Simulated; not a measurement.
# Ho2B2O6, r2SCAN: a self-consistent calculation at fixed positions

Program: an electronic-structure code (development build), plane waves with its own PAW datasets. The cell is a known structure type with other elements put in, at an estimated volume. It was generated, and needn't be a real material.

## Input

Lengths are in Å, energies in eV and positions fractional. Keys for the starting density, mixing and convergence are left out.

```yaml
crystal:
  lattice:
    - [2.48466, 4.303556, 0.0]
    - [-2.48466, 4.303556, 0.0]
    - [0.0, -2.869038, 5.488367]
  atoms:
    - { symbol: Ho, position: [0.0, 0.0, 0.0] }
    - { symbol: Ho, position: [0.5, 0.5, 0.5] }
    - { symbol: B, position: [0.25, 0.25, 0.75] }
    - { symbol: B, position: [0.75, 0.75, 0.25] }
    - { symbol: O, position: [0.5301, 0.25, 0.75] }
    - { symbol: O, position: [0.9699, 0.5301, 0.75] }
    - { symbol: O, position: [0.25, 0.9699, 0.75] }
    - { symbol: O, position: [0.4699, 0.75, 0.25] }
    - { symbol: O, position: [0.0301, 0.4699, 0.25] }
    - { symbol: O, position: [0.75, 0.0301, 0.25] }
kpoints:
  mp_grid: { grid: [4, 4, 4], shift: [0.0, 0.0, 0.5] }
magnetization:
  spin_polarized: false
scf:
  occupations: { method: gaussian, width: 0.2081 }
  lower_state_search: standard
hamiltonian:
  pseudopotentials: { kind: paw }
  xc: r2scan
basis:
  ecutwfc: 500
```

## Result

- Free energy: -26396.2528 eV per cell, -2639.6253 eV per atom (its zero depends on the PAW datasets)
- Energy extrapolated to zero smearing: -26395.9603 eV per cell
- Valence electrons: 84
- k-points at the start of the run: 10
- Spin: not polarised

Electrons near each atom are the smooth valence density's integral over a sphere (radii in Å: Ho 1.40, B 1.15, O 0.95). The spheres may overlap, only waves up to 11 Å⁻¹ are summed, and the values aren't ionic charges.

| Atom | Electrons |
|---|---|
| Ho 1 | 18.93 |
| Ho 2 | 18.93 |
| B 3 | 5.13 |
| B 4 | 5.13 |
| O 5 | 5.91 |
| O 6 | 5.91 |
| O 7 | 5.91 |
| O 8 | 5.91 |
| O 9 | 5.91 |
| O 10 | 5.91 |

Long-wave Fourier components of the smooth valence density, as its integral over the cell times exp(-iG·r), in electrons:

| h k l | d, Å | Re | Im |
|---|---|---|---|
| 0 1 -1 | 3.814 | 21.4 | 0.00 |
| 1 0 -1 | 3.814 | 21.4 | 0.00 |
| 1 1 0 | 3.814 | 21.4 | 0.00 |
| 0 1 1 | 2.975 | 34.7 | 0.00 |
| 1 0 1 | 2.975 | 34.7 | 0.00 |
| 1 1 -2 | 2.975 | 34.7 | 0.00 |
| 0 0 2 | 2.744 | -2.47 | 0.00 |
| 1 -1 0 | 2.485 | 14.6 | 0.00 |
| 1 2 -1 | 2.485 | 14.6 | 0.00 |
| 2 1 -1 | 2.485 | 14.6 | 0.00 |
| 1 -1 1 | 2.264 | 16.8 | 0.00 |
| 1 -1 -1 | 2.264 | -16.8 | 0.00 |
| 1 2 0 | 2.264 | 16.8 | 0.00 |
| 2 1 0 | 2.264 | -16.8 | 0.00 |

This state isn't known to be the ground state.
